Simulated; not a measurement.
# Au2La2Mg4, a composed functional: a self-consistent calculation at fixed positions

Program: an electronic-structure code (development build), plane waves with its own PAW datasets. The cell is strained, with displaced atoms. It was generated, and needn't be a real material.

## Input

Lengths are in Å, energies in eV and positions fractional. Keys for the starting density, mixing and convergence are left out.

```yaml
crystal:
  lattice:
    - [4.516346, 0.167936, -0.007444]
    - [2.060949, -5.223215, -0.027345]
    - [0.013336, -0.036033, -8.377724]
  atoms:
    - { symbol: Au, position: [0.787647, 0.445299, 0.73789] }
    - { symbol: Au, position: [0.260302, 0.503925, 0.241797] }
    - { symbol: La, position: [0.072323, 0.889538, 0.76843] }
    - { symbol: La, position: [0.979365, 0.090921, 0.251584] }
    - { symbol: Mg, position: [0.378643, 0.345306, 0.93261] }
    - { symbol: Mg, position: [0.606365, 0.754753, 0.461576] }
    - { symbol: Mg, position: [0.651322, 0.715049, 0.051712] }
    - { symbol: Mg, position: [0.430487, 0.294745, 0.58164] }
kpoints:
  mp_grid: { grid: [3, 2, 1], shift: [0, 0, 0] }
magnetization:
  spin_polarized: false
scf:
  occupations: { method: fermi_dirac }
hamiltonian:
  pseudopotentials: { kind: paw }
  xc:
    exchange: pbe
    correlation: pbe
    exx: { coeff: 0.185, omega: 0.206 }
basis:
  ecutwfc: 420
```

## Result

The hybrid ran on the mesh above. Its free energy and density were then corrected to a 4×4×2 mesh, by adding the change that a PBE run showed between the two meshes.

- Free energy: -46509.1020 eV per cell, -5813.6377 eV per atom (its zero depends on the PAW datasets)
- Valence electrons: 100
- k-points at the start of the run: 4
- Spin: not polarised

Electrons near each atom are the smooth valence density's integral over a sphere (radii in Å: Au 1.40, La 1.40, Mg 1.40). The spheres may overlap, only waves up to 11 Å⁻¹ are summed, and the values aren't ionic charges.

| Atom | Electrons |
|---|---|
| Au 1 | 18.01 |
| Au 2 | 17.89 |
| La 3 | 8.19 |
| La 4 | 8.14 |
| Mg 5 | 9.04 |
| Mg 6 | 8.91 |
| Mg 7 | 8.93 |
| Mg 8 | 9.08 |

Long-wave Fourier components of the smooth valence density, as its integral over the cell times exp(-iG·r), in electrons:

| h k l | d, Å | Re | Im |
|---|---|---|---|
| 0 0 1 | 8.377 | 0.71 | 3.15 |
| 0 1 0 | 5.296 | -28.1 | -2.67 |
| 0 1 1 | 4.495 | 5.62 | -0.82 |
| 0 1 -1 | 4.459 | -12.4 | 3.40 |
| 1 0 0 | 4.263 | -10.1 | 0.26 |
| 0 0 2 | 4.189 | -18.2 | -4.22 |
| 1 1 0 | 4.040 | 0.90 | 2.66 |
| 1 0 -1 | 3.799 | 20.2 | -3.50 |
| 1 0 1 | 3.799 | -14.4 | -2.04 |
| 1 1 1 | 3.649 | 13.8 | 4.86 |
| 1 1 -1 | 3.630 | -13.1 | 0.15 |
| 0 1 2 | 3.300 | 10.4 | 11.8 |
| 0 1 -2 | 3.271 | 14.0 | 4.40 |
| 1 0 -2 | 2.988 | -27.6 | 3.11 |

This state isn't known to be the ground state.
